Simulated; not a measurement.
# Ba2F2Zn2Sb2, r2SCAN: a self-consistent calculation at fixed positions

Program: an electronic-structure code (development build), plane waves with its own PAW datasets. The cell is strained, with displaced atoms. It was generated, and needn't be a real material.

## Input

Lengths are in Å, energies in eV and positions fractional. Keys for the starting density, mixing and convergence are left out.

```yaml
crystal:
  lattice:
    - [4.378609, -0.032531, -0.099465]
    - [-0.032531, 4.506855, 0.090914]
    - [-0.219149, 0.200309, 9.833554]
  atoms:
    - { symbol: Ba, position: [0.773297, 0.73302, 0.352342] }
    - { symbol: Ba, position: [0.256991, 0.279336, 0.649484] }
    - { symbol: F, position: [0.297225, 0.768088, 0.46451] }
    - { symbol: F, position: [0.675476, 0.311599, 0.495036] }
    - { symbol: Zn, position: [0.275493, 0.771582, 0.007154] }
    - { symbol: Zn, position: [0.731151, 0.326958, 0.013401] }
    - { symbol: Sb, position: [0.305175, 0.290767, 0.143102] }
    - { symbol: Sb, position: [0.800066, 0.745788, 0.858952] }
kpoints:
  mp_grid: { grid: [4, 4, 2], shift: [0.5, 0.5, 0.0] }
magnetization:
  spin_polarized: false
scf:
  occupations: { method: fermi_dirac }
  lower_state_search: "off"
hamiltonian:
  pseudopotentials: { kind: paw }
  xc: r2scan
basis:
  ecutwfc: 500
```

## Result

- Free energy: -33206.3647 eV per cell, -4150.7956 eV per atom (its zero depends on the PAW datasets)
- Energy extrapolated to zero smearing: -33206.3643 eV per cell
- Valence electrons: 88
- k-points at the start of the run: 16
- Spin: not polarised

Electrons near each atom are the smooth valence density's integral over a sphere (radii in Å: Ba 1.40, F 0.96, Zn 1.40, Sb 1.40). The spheres may overlap, only waves up to 11 Å⁻¹ are summed, and the values aren't ionic charges.

| Atom | Electrons |
|---|---|
| Ba 1 | 7.42 |
| Ba 2 | 7.34 |
| F 3 | 6.75 |
| F 4 | 6.76 |
| Zn 5 | 11.40 |
| Zn 6 | 11.55 |
| Sb 7 | 13.43 |
| Sb 8 | 13.37 |

Long-wave Fourier components of the smooth valence density, as its integral over the cell times exp(-iG·r), in electrons:

| h k l | d, Å | Re | Im |
|---|---|---|---|
| 0 0 1 | 9.820 | 16.7 | -3.29 |
| 0 0 2 | 4.910 | 23.7 | 0.79 |
| 0 1 0 | 4.504 | -9.94 | 1.99 |
| 1 0 0 | 4.375 | -7.32 | -0.24 |
| 0 1 1 | 4.157 | -10.3 | 2.90 |
| 1 0 -1 | 4.064 | 10.2 | -5.07 |
| 0 1 -1 | 4.033 | 5.23 | -0.90 |
| 1 0 1 | 3.932 | -7.26 | 5.83 |
| 0 1 2 | 3.387 | -33.1 | 4.34 |
| 1 0 -2 | 3.341 | 16.3 | -5.93 |
| 0 0 3 | 3.273 | -2.64 | -7.33 |
| 0 1 -2 | 3.255 | 24.9 | -2.04 |
| 1 0 2 | 3.196 | -28.4 | 6.43 |
| 1 -1 0 | 3.159 | 0.25 | -12.4 |

This state isn't known to be the ground state.
